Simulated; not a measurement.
# B2C4N2Sc2Au2, r2SCAN: a self-consistent calculation at fixed positions

Program: an electronic-structure code (development build), plane waves with its own PAW datasets. The cell is a stack of two films. It was generated, and needn't be a real material.

## Input

Lengths are in Å, energies in eV and positions fractional. Keys for the starting density, mixing and convergence are left out.

```yaml
crystal:
  lattice:
    - [2.988575, 0.027291, 0.030744]
    - [-0.032332, -3.400968, -0.028692]
    - [0.130367, 0.102695, 12.920049]
  atoms:
    - { symbol: B, position: [0.566785, 0.041182, 0.132073] }
    - { symbol: B, position: [0.572478, 0.025782, 0.309338] }
    - { symbol: C, position: [0.556634, 0.26657, 0.044412] }
    - { symbol: C, position: [0.573593, 0.312678, 0.222644] }
    - { symbol: C, position: [0.074542, 0.509858, 0.048722] }
    - { symbol: C, position: [0.070418, 0.530912, 0.225443] }
    - { symbol: "N", position: [0.055597, 0.80351, 0.138137] }
    - { symbol: "N", position: [0.022878, 0.744028, 0.316409] }
    - { symbol: Sc, position: [0.331119, 0.983035, 0.603489] }
    - { symbol: Sc, position: [0.34201, 0.008135, 0.903357] }
    - { symbol: Au, position: [0.831329, 0.476292, 0.456168] }
    - { symbol: Au, position: [0.817873, 0.478764, 0.754453] }
kpoints:
  mp_grid: { grid: [6, 5, 2], shift: [0.0, 0.5, 0.0] }
magnetization:
  spin_polarized: false
scf:
  occupations: { method: fermi_dirac }
  lower_state_search: "off"
hamiltonian:
  pseudopotentials: { kind: paw }
  xc: r2scan
basis:
  ecutwfc: 500
```

## Result

- Free energy: -32693.1269 eV per cell, -2724.4272 eV per atom (its zero depends on the PAW datasets)
- Energy extrapolated to zero smearing: -32693.0579 eV per cell
- Valence electrons: 92
- k-points at the start of the run: 32
- Spin: not polarised

Electrons near each atom are the smooth valence density's integral over a sphere (radii in Å: B 1.15, C 1.06, N 1.02, Sc 1.40, Au 1.40). The spheres may overlap, only waves up to 11 Å⁻¹ are summed, and the values aren't ionic charges.

| Atom | Electrons |
|---|---|
| B 1 | 4.36 |
| B 2 | 3.26 |
| C 3 | 4.36 |
| C 4 | 4.58 |
| C 5 | 4.03 |
| C 6 | 4.75 |
| N 7 | 5.42 |
| N 8 | 5.33 |
| Sc 9 | 9.46 |
| Sc 10 | 9.64 |
| Au 11 | 17.99 |
| Au 12 | 17.95 |

Long-wave Fourier components of the smooth valence density, as its integral over the cell times exp(-iG·r), in electrons:

| h k l | d, Å | Re | Im |
|---|---|---|---|
| 0 0 1 | 12.917 | -6.23 | 3.03 |
| 0 0 2 | 6.458 | -3.23 | 1.49 |
| 0 0 3 | 4.306 | -8.68 | -11.0 |
| 0 1 0 | 3.400 | -13.9 | -1.57 |
| 0 1 -1 | 3.301 | 6.64 | -0.81 |
| 0 1 1 | 3.275 | 13.7 | -1.65 |
| 0 0 4 | 3.229 | 8.38 | 5.44 |
| 0 1 -2 | 3.029 | 4.86 | 3.59 |
| 0 1 2 | 2.989 | 5.68 | -8.71 |
| 1 0 0 | 2.988 | 7.71 | 9.64 |
| 1 0 1 | 2.924 | -7.64 | -13.5 |
| 1 0 -1 | 2.898 | -3.75 | -6.06 |
| 1 0 2 | 2.733 | -9.89 | -2.15 |
| 1 0 -2 | 2.691 | 2.51 | -7.53 |

This state isn't known to be the ground state.
